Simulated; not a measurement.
# Zn7S8, r2SCAN: a self-consistent calculation at fixed positions

Program: an electronic-structure code (development build), plane waves with its own PAW datasets. The cell is a crystal's, with a point defect. It was generated, and needn't be a real material.

## Input

Lengths are in Å, energies in eV and positions fractional. Keys for the starting density, mixing and convergence are left out.

```yaml
crystal:
  lattice:
    - [0.0, 5.3716789, 5.3716789]
    - [5.3716789, 0.0, 5.3716789]
    - [5.3716789, 5.3716789, 0.0]
  atoms:
    - { symbol: Zn, position: [0.0, 0.0, 0.5] }
    - { symbol: Zn, position: [0.0, 0.5, 0.0] }
    - { symbol: Zn, position: [0.0, 0.5, 0.5] }
    - { symbol: Zn, position: [0.5, 0.0, 0.0] }
    - { symbol: Zn, position: [0.5, 0.0, 0.5] }
    - { symbol: Zn, position: [0.5, 0.5, 0.0] }
    - { symbol: Zn, position: [0.5, 0.5, 0.5] }
    - { symbol: S, position: [0.125, 0.125, 0.125], spin: 0.5 }
    - { symbol: S, position: [0.125, 0.125, 0.625], spin: 0.5 }
    - { symbol: S, position: [0.125, 0.625, 0.125], spin: 0.5 }
    - { symbol: S, position: [0.125, 0.625, 0.625] }
    - { symbol: S, position: [0.625, 0.125, 0.125], spin: 0.5 }
    - { symbol: S, position: [0.625, 0.125, 0.625] }
    - { symbol: S, position: [0.625, 0.625, 0.125] }
    - { symbol: S, position: [0.625, 0.625, 0.625] }
kpoints:
  mp_grid: { grid: [3, 3, 3], shift: [0.0, 0.0, 0.0] }
magnetization:
  spin_polarized: true
scf:
  occupations: { method: gaussian, width: 0.0296 }
hamiltonian:
  pseudopotentials: { kind: paw }
  xc: r2scan
basis:
  ecutwfc: 500
```

## Result

- Free energy: -30537.4843 eV per cell, -2035.8323 eV per atom (its zero depends on the PAW datasets)
- Energy extrapolated to zero smearing: -30537.4826 eV per cell
- Valence electrons: 132
- k-points at the start of the run: 4
- Spin: collinear
- Total spin moment of the cell: about 1.8 μB

Electrons near each atom are the smooth valence density's integral over a sphere (radii in Å: Zn 1.40, S 1.32). The spheres may overlap, only waves up to 11 Å⁻¹ are summed, and the values aren't ionic charges. The spin moments are the program's own, from other spheres that don't overlap.

| Atom | Electrons | Spin moment, μB |
|---|---|---|
| Zn 1 | 11.50 | 0.01 |
| Zn 2 | 11.50 | 0.01 |
| Zn 3 | 11.50 | 0.01 |
| Zn 4 | 11.50 | 0.01 |
| Zn 5 | 11.50 | 0.01 |
| Zn 6 | 11.50 | 0.01 |
| Zn 7 | 11.52 | 0.00 |
| S 8 | 5.29 | 0.28 |
| S 9 | 5.29 | 0.28 |
| S 10 | 5.29 | 0.28 |
| S 11 | 5.49 | 0.01 |
| S 12 | 5.29 | 0.28 |
| S 13 | 5.49 | 0.01 |
| S 14 | 5.49 | 0.01 |
| S 15 | 5.49 | 0.01 |

Long-wave Fourier components of the smooth valence density, as its integral over the cell times exp(-iG·r), in electrons:

| h k l | d, Å | Re | Im |
|---|---|---|---|
| 0 0 1 | 6.203 | -10.8 | -0.01 |
| 0 1 0 | 6.203 | -10.8 | -0.01 |
| 1 0 0 | 6.203 | -10.8 | -0.01 |
| 1 1 1 | 6.203 | -10.8 | 0.01 |
| 0 1 1 | 5.372 | -10.4 | 0.00 |
| 1 0 1 | 5.372 | -10.4 | 0.00 |
| 1 1 0 | 5.372 | -10.4 | 0.00 |
| 1 2 1 | 3.798 | -9.32 | 0.00 |
| 2 1 1 | 3.798 | -9.32 | 0.00 |
| 0 1 -1 | 3.798 | -9.32 | 0.00 |
| 1 0 -1 | 3.798 | -9.32 | 0.00 |
| 1 1 2 | 3.798 | -9.32 | 0.00 |
| 1 -1 0 | 3.798 | -9.32 | 0.00 |
| 1 1 -1 | 3.239 | -8.68 | -0.09 |

This state isn't known to be the ground state.
